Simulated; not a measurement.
# O2Pa2Br6, r2SCAN: a self-consistent calculation at fixed positions

Program: an electronic-structure code (development build), plane waves with its own PAW datasets. The cell is strained, with displaced atoms. It was generated, and needn't be a real material.

## Input

Lengths are in Å, energies in eV and positions fractional. Keys for the starting density, mixing and convergence are left out.

```yaml
crystal:
  lattice:
    - [0.118287, 3.942415, -0.025545]
    - [8.472807, -1.71283, -0.179891]
    - [3.97597, 0.170921, -8.295465]
  atoms:
    - { symbol: O, position: [0.734981, 0.457641, 0.575718] }
    - { symbol: O, position: [0.277234, 0.537925, 0.425528] }
    - { symbol: Pa, position: [0.175386, 0.387793, 0.690199] }
    - { symbol: Pa, position: [0.796753, 0.602536, 0.321805] }
    - { symbol: Br, position: [0.326498, 0.664584, 0.752149] }
    - { symbol: Br, position: [0.677264, 0.338836, 0.24474] }
    - { symbol: Br, position: [0.610928, 0.228973, 0.931748] }
    - { symbol: Br, position: [0.377942, 0.755559, 0.068153] }
    - { symbol: Br, position: [0.055373, 0.103918, 0.644313] }
    - { symbol: Br, position: [0.968395, 0.903123, 0.353355] }
kpoints:
  mp_grid: { grid: [5, 3, 3], shift: [0.5, 0.0, 0.5] }
magnetization:
  spin_polarized: false
scf:
  occupations: { method: fermi_dirac }
  lower_state_search: "off"
hamiltonian:
  pseudopotentials: { kind: paw }
  xc: r2scan
basis:
  ecutwfc: 500
```

## Result

- Free energy: -45226.4100 eV per cell, -4522.6410 eV per atom (its zero depends on the PAW datasets)
- Energy extrapolated to zero smearing: -45226.4099 eV per cell
- Valence electrons: 80
- k-points at the start of the run: 23
- Spin: not polarised

Electrons near each atom are the smooth valence density's integral over a sphere (radii in Å: O 0.95, Pa 1.40, Br 1.40). The spheres may overlap, only waves up to 11 Å⁻¹ are summed, and the values aren't ionic charges.

| Atom | Electrons |
|---|---|
| O 1 | 5.91 |
| O 2 | 5.90 |
| Pa 3 | 9.86 |
| Pa 4 | 9.91 |
| Br 5 | 6.11 |
| Br 6 | 6.13 |
| Br 7 | 6.17 |
| Br 8 | 6.15 |
| Br 9 | 6.13 |
| Br 10 | 6.10 |

Long-wave Fourier components of the smooth valence density, as its integral over the cell times exp(-iG·r), in electrons:

| h k l | d, Å | Re | Im |
|---|---|---|---|
| 0 0 1 | 8.203 | -15.2 | 0.28 |
| 0 1 0 | 7.604 | -23.2 | -0.72 |
| 0 1 1 | 7.522 | 25.0 | 0.29 |
| 0 1 -1 | 4.631 | -0.61 | -0.15 |
| 0 1 2 | 4.575 | -2.26 | 0.44 |
| 0 2 1 | 4.261 | -18.9 | -1.62 |
| 0 0 2 | 4.102 | -8.90 | 0.49 |
| 1 0 0 | 3.857 | 1.65 | -0.27 |
| 0 2 0 | 3.802 | 2.59 | -0.34 |
| 1 -1 0 | 3.767 | -0.04 | -0.02 |
| 0 2 2 | 3.761 | 8.20 | -0.06 |
| 1 0 1 | 3.673 | 1.96 | 0.50 |
| 1 -1 -1 | 3.562 | 2.73 | 1.20 |
| 1 0 -1 | 3.333 | -19.7 | -1.09 |

This state isn't known to be the ground state.
